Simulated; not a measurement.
# W2HoMoO6, a composed functional: a self-consistent calculation at fixed positions

Program: an electronic-structure code (development build), plane waves with its own PAW datasets. The cell is a known structure type with other elements put in, at an estimated volume. It was generated, and needn't be a real material.

## Input

Lengths are in Å, energies in eV and positions fractional. Keys for the starting density, mixing and convergence are left out.

```yaml
crystal:
  lattice:
    - [0.0, 3.815522, 3.815522]
    - [3.815522, 0.0, 3.815522]
    - [3.815522, 3.815522, 0.0]
  atoms:
    - { symbol: W, position: [0.25, 0.25, 0.25] }
    - { symbol: W, position: [0.75, 0.75, 0.75] }
    - { symbol: Ho, position: [0.0, 0.0, 0.0] }
    - { symbol: Mo, position: [0.5, 0.5, 0.5] }
    - { symbol: O, position: [0.72814, 0.27186, 0.27186] }
    - { symbol: O, position: [0.27186, 0.72814, 0.27186] }
    - { symbol: O, position: [0.27186, 0.72814, 0.72814] }
    - { symbol: O, position: [0.72814, 0.27186, 0.72814] }
    - { symbol: O, position: [0.27186, 0.27186, 0.72814] }
    - { symbol: O, position: [0.72814, 0.72814, 0.27186] }
kpoints:
  mp_grid: { grid: [4, 4, 4], shift: [0.0, 0.0, 0.0] }
magnetization:
  spin_polarized: false
scf:
  occupations: { method: fermi_dirac }
  lower_state_search: "off"
hamiltonian:
  pseudopotentials: { kind: paw }
  xc: { exchange: { b88: 0.4, pbe: 0.6 }, correlation: pbe }
basis:
  ecutwfc: 420
```

## Result

- Free energy: -40483.0592 eV per cell, -4048.3059 eV per atom (its zero depends on the PAW datasets)
- Energy extrapolated to zero smearing: -40482.6877 eV per cell
- Valence electrons: 99
- k-points at the start of the run: 8
- Spin: not polarised

Electrons near each atom are the smooth valence density's integral over a sphere (radii in Å: W 1.40, Ho 1.40, Mo 1.40, O 0.95). The spheres may overlap, only waves up to 11 Å⁻¹ are summed, and the values aren't ionic charges.

| Atom | Electrons |
|---|---|
| W 1 | 11.87 |
| W 2 | 11.87 |
| Ho 3 | 19.92 |
| Mo 4 | 16.56 |
| O 5 | 5.89 |
| O 6 | 5.89 |
| O 7 | 5.89 |
| O 8 | 5.89 |
| O 9 | 5.89 |
| O 10 | 5.89 |

Long-wave Fourier components of the smooth valence density, as its integral over the cell times exp(-iG·r), in electrons:

| h k l | d, Å | Re | Im |
|---|---|---|---|
| 0 0 1 | 4.406 | 2.24 | 0.00 |
| 0 1 0 | 4.406 | 2.24 | 0.00 |
| 1 0 0 | 4.406 | 2.24 | 0.00 |
| 1 1 1 | 4.406 | 2.24 | 0.00 |
| 0 1 1 | 3.816 | 17.3 | 0.00 |
| 1 0 1 | 3.816 | 17.3 | 0.00 |
| 1 1 0 | 3.816 | 17.3 | 0.00 |
| 0 1 -1 | 2.698 | 24.6 | 0.00 |
| 1 0 -1 | 2.698 | 24.6 | 0.00 |
| 1 1 2 | 2.698 | 24.6 | 0.00 |
| 1 2 1 | 2.698 | 24.6 | 0.00 |
| 1 -1 0 | 2.698 | 24.6 | 0.00 |
| 2 1 1 | 2.698 | 24.6 | 0.00 |
| 0 2 1 | 2.301 | 6.25 | 0.00 |

This state isn't known to be the ground state.
